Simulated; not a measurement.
# Al2Br2Ti2, PBE: a self-consistent calculation at fixed positions

Program: an electronic-structure code (development build), plane waves with its own PAW datasets. The cell is a known structure type with other elements put in, at an estimated volume. It was generated, and needn't be a real material.

## Input

Lengths are in Å, energies in eV and positions fractional. Keys for the starting density, mixing and convergence are left out.

```yaml
crystal:
  lattice:
    - [3.959448, 0.0, 0.0]
    - [0.0, 3.94851, 0.0]
    - [0.0, 0.0, 8.389217]
  atoms:
    - { symbol: Al, position: [0.0, 0.5, 0.07] }
    - { symbol: Al, position: [0.5, 0.0, 0.93] }
    - { symbol: Br, position: [0.0, 0.0, 0.94] }
    - { symbol: Br, position: [0.5, 0.5, 0.06] }
    - { symbol: Ti, position: [0.0, 0.0, 0.3] }
    - { symbol: Ti, position: [0.5, 0.5, 0.7] }
kpoints:
  mp_grid: { grid: [5, 5, 2], shift: [0.0, 0.5, 0.0] }
magnetization:
  spin_polarized: false
scf:
  occupations: { method: fermi_dirac, width: 0.0393 }
  lower_state_search: "off"
hamiltonian:
  pseudopotentials: { kind: paw }
  xc: pbe
basis:
  ecutwfc: 420
```

## Result

- Free energy: -11622.0815 eV per cell, -1937.0136 eV per atom (its zero depends on the PAW datasets)
- Energy extrapolated to zero smearing: -11622.0497 eV per cell
- Valence electrons: 44
- k-points at the start of the run: 18
- Spin: not polarised

Electrons near each atom are the smooth valence density's integral over a sphere (radii in Å: Al 1.40, Br 1.40, Ti 1.40). The spheres may overlap, only waves up to 11 Å⁻¹ are summed, and the values aren't ionic charges.

| Atom | Electrons |
|---|---|
| Al 1 | 4.01 |
| Al 2 | 4.01 |
| Br 3 | 7.04 |
| Br 4 | 7.04 |
| Ti 5 | 10.50 |
| Ti 6 | 10.50 |

Long-wave Fourier components of the smooth valence density, as its integral over the cell times exp(-iG·r), in electrons:

| h k l | d, Å | Re | Im |
|---|---|---|---|
| 0 0 1 | 8.389 | 9.06 | 0.00 |
| 0 0 2 | 4.195 | -6.73 | 0.00 |
| 1 0 1 | 3.581 | 0.00 | -13.9 |
| 1 0 -1 | 3.581 | 0.00 | 13.9 |
| 0 1 1 | 3.573 | 0.00 | -11.9 |
| 0 1 -1 | 3.573 | 0.00 | 11.9 |
| 1 0 2 | 2.879 | 0.00 | 10.7 |
| 1 0 -2 | 2.879 | 0.00 | -10.7 |
| 0 1 2 | 2.875 | 0.00 | 12.3 |
| 0 1 -2 | 2.875 | 0.00 | -12.3 |
| 0 0 3 | 2.796 | 13.1 | 0.00 |
| 1 1 0 | 2.796 | 17.6 | 0.00 |
| 1 -1 0 | 2.796 | 17.6 | 0.00 |
| 1 1 1 | 2.652 | -0.50 | 0.00 |

This state isn't known to be the ground state.
